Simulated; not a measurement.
# Ge2Cl6Rb2Si, r2SCAN: a self-consistent calculation at fixed positions

Program: an electronic-structure code (development build), plane waves with its own PAW datasets. The cell is a crystal's, with a point defect. It was generated, and needn't be a real material.

## Input

Lengths are in Å, energies in eV and positions fractional. Keys for the starting density, mixing and convergence are left out.

```yaml
crystal:
  lattice:
    - [7.951094, 0.203406, 0.234116]
    - [0.176745, 7.000797, 0.174971]
    - [-1.461088, 0.098752, 5.794747]
  atoms:
    - { symbol: Ge, position: [0.146517, 0.201696, 0.130627] }
    - { symbol: Ge, position: [0.902977, 0.77156, 0.9504] }
    - { symbol: Cl, position: [0.101553, 0.241042, 0.634626] }
    - { symbol: Cl, position: [0.885932, 0.74632, 0.310775] }
    - { symbol: Cl, position: [0.319304, 0.025677, 0.197537] }
    - { symbol: Cl, position: [0.660376, 0.48637, 0.806119] }
    - { symbol: Cl, position: [0.680942, 0.993669, 0.816745] }
    - { symbol: Cl, position: [0.302388, 0.512743, 0.169017] }
    - { symbol: Rb, position: [0.757757, 0.24693, 0.328914] }
    - { symbol: Rb, position: [0.315724, 0.784443, 0.6816] }
    - { symbol: Si, position: [0.409532, 0.309639, 0.745237] }
kpoints:
  mp_grid: { grid: [3, 3, 3], shift: [0.0, 0.5, 0.5] }
magnetization:
  spin_polarized: false
scf:
  occupations: { method: fermi_dirac }
  lower_state_search: "off"
hamiltonian:
  pseudopotentials: { kind: paw }
  xc: r2scan
basis:
  ecutwfc: 500
```

## Result

- Free energy: -22308.6890 eV per cell, -2028.0626 eV per atom (its zero depends on the PAW datasets)
- Energy extrapolated to zero smearing: -22308.5499 eV per cell
- Valence electrons: 92
- k-points at the start of the run: 14
- Spin: not polarised

Electrons near each atom are the smooth valence density's integral over a sphere (radii in Å: Ge 1.40, Cl 1.28, Rb 1.40, Si 1.40). The spheres may overlap, only waves up to 11 Å⁻¹ are summed, and the values aren't ionic charges.

| Atom | Electrons |
|---|---|
| Ge 1 | 13.55 |
| Ge 2 | 12.81 |
| Cl 3 | 6.23 |
| Cl 4 | 6.26 |
| Cl 5 | 6.73 |
| Cl 6 | 6.23 |
| Cl 7 | 6.26 |
| Cl 8 | 6.18 |
| Rb 9 | 7.46 |
| Rb 10 | 7.46 |
| Si 11 | 2.88 |

Long-wave Fourier components of the smooth valence density, as its integral over the cell times exp(-iG·r), in electrons:

| h k l | d, Å | Re | Im |
|---|---|---|---|
| 1 0 0 | 7.756 | 12.2 | -4.18 |
| 0 1 0 | 6.988 | 6.09 | -3.43 |
| 0 0 1 | 5.830 | 16.9 | -2.96 |
| 1 1 0 | 5.355 | -7.77 | -0.12 |
| 1 0 -1 | 5.240 | 16.1 | 8.67 |
| 1 -1 0 | 5.043 | 15.7 | -3.99 |
| 0 1 1 | 4.584 | -9.20 | 3.52 |
| 0 1 -1 | 4.377 | 14.1 | 6.75 |
| 1 0 1 | 4.239 | -1.62 | -7.94 |
| 1 -1 -1 | 4.195 | 17.0 | -1.93 |
| 1 1 -1 | 4.190 | -8.30 | 2.85 |
| 2 0 0 | 3.878 | -16.9 | 4.54 |
| 1 1 1 | 3.737 | -12.5 | 11.2 |
| 2 0 -1 | 3.612 | -4.40 | -5.44 |

This state isn't known to be the ground state.
